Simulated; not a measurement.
# Ca4Ti4O12, PBE +U: a self-consistent calculation at fixed positions

Program: an electronic-structure code (development build), plane waves with its own PAW datasets. The cell matches entry 1567489 of the Crystallography Open Database, at 0.982 times its volume per atom.

## Input

Lengths are in Å, energies in eV and positions fractional. Keys for the starting density, mixing and convergence are left out.

```yaml
crystal:
  lattice:
    - [0.0, 0.0, 7.73517281]
    - [5.46475229, 0.0, 0.0]
    - [0.0, 5.46475229, 0.0]
  atoms:
    - { symbol: Ca, position: [0.25, 0.0, 0.5] }
    - { symbol: Ca, position: [0.75, 0.5, 0.0] }
    - { symbol: Ca, position: [0.25, 0.5, 0.0] }
    - { symbol: Ca, position: [0.75, 0.0, 0.5] }
    - { symbol: Ti, position: [0.0, 0.0, 0.0] }
    - { symbol: Ti, position: [0.5, 0.5, 0.5] }
    - { symbol: Ti, position: [0.0, 0.5, 0.5] }
    - { symbol: Ti, position: [0.5, 0.0, 0.0] }
    - { symbol: O, position: [0.25, 0.0, 0.0] }
    - { symbol: O, position: [0.75, 0.5, 0.5] }
    - { symbol: O, position: [0.25, 0.5, 0.5] }
    - { symbol: O, position: [0.75, 0.0, 0.0] }
    - { symbol: O, position: [0.0, 0.2284, 0.7284] }
    - { symbol: O, position: [0.5, 0.7284, 0.2284] }
    - { symbol: O, position: [0.0, 0.2716, 0.2284] }
    - { symbol: O, position: [0.5, 0.7716, 0.7284] }
    - { symbol: O, position: [0.0, 0.7716, 0.2716] }
    - { symbol: O, position: [0.5, 0.2716, 0.7716] }
    - { symbol: O, position: [0.0, 0.7284, 0.7716] }
    - { symbol: O, position: [0.5, 0.2284, 0.2716] }
kpoints:
  mp_grid: { grid: [3, 4, 4], shift: [0.0, 0.5, 0.5] }
magnetization:
  spin_polarized: true
scf:
  occupations: { method: gaussian, width: 0.011 }
hamiltonian:
  pseudopotentials: { kind: paw }
  xc: pbe
  hubbard:
    projectors: all-electron-ortho-atomic
    sites: [{ species: Ti, l: d, u_eff: 2.7 }]
basis:
  ecutwfc: 420
```

## Result

- Free energy: -24097.9934 eV per cell, -1204.8997 eV per atom (its zero depends on the PAW datasets)
- Energy extrapolated to zero smearing: -24097.9934 eV per cell
- Valence electrons: 160
- k-points at the start of the run: 6
- Spin: collinear, with every site's spin moment under 0.01 μB

Electrons near each atom are the smooth valence density's integral over a sphere (radii in Å: Ca 1.40, Ti 1.40, O 0.95). The spheres may overlap, only waves up to 11 Å⁻¹ are summed, and the values aren't ionic charges.

| Atom | Electrons |
|---|---|
| Ca 1 | 8.37 |
| Ca 2 | 8.37 |
| Ca 3 | 8.37 |
| Ca 4 | 8.37 |
| Ti 5 | 12.14 |
| Ti 6 | 12.14 |
| Ti 7 | 12.14 |
| Ti 8 | 12.14 |
| O 9 | 5.76 |
| O 10 | 5.76 |
| O 11 | 5.76 |
| O 12 | 5.76 |
| O 13 | 5.76 |
| O 14 | 5.76 |
| O 15 | 5.76 |
| O 16 | 5.76 |
| O 17 | 5.76 |
| O 18 | 5.76 |
| O 19 | 5.76 |
| O 20 | 5.76 |

Long-wave Fourier components of the smooth valence density, as its integral over the cell times exp(-iG·r), in electrons:

| h k l | d, Å | Re | Im |
|---|---|---|---|
| 2 0 0 | 3.868 | 27.5 | 0.00 |
| 0 1 1 | 3.864 | 26.7 | 0.00 |
| 0 1 -1 | 3.864 | 26.7 | 0.00 |
| 2 1 1 | 2.734 | 29.3 | 0.00 |
| 2 1 -1 | 2.734 | 29.3 | 0.00 |
| 2 -1 1 | 2.734 | 29.3 | 0.00 |
| 2 -1 -1 | 2.734 | 29.3 | 0.00 |
| 0 0 2 | 2.732 | 31.3 | 0.00 |
| 0 2 0 | 2.732 | 31.3 | 0.00 |
| 1 1 2 | 2.330 | -7.86 | 0.00 |
| 1 1 -2 | 2.330 | 7.86 | 0.00 |
| 1 2 1 | 2.330 | 7.86 | 0.00 |
| 1 2 -1 | 2.330 | -7.86 | 0.00 |
| 1 -2 1 | 2.330 | -7.86 | 0.00 |

This state isn't known to be the ground state.
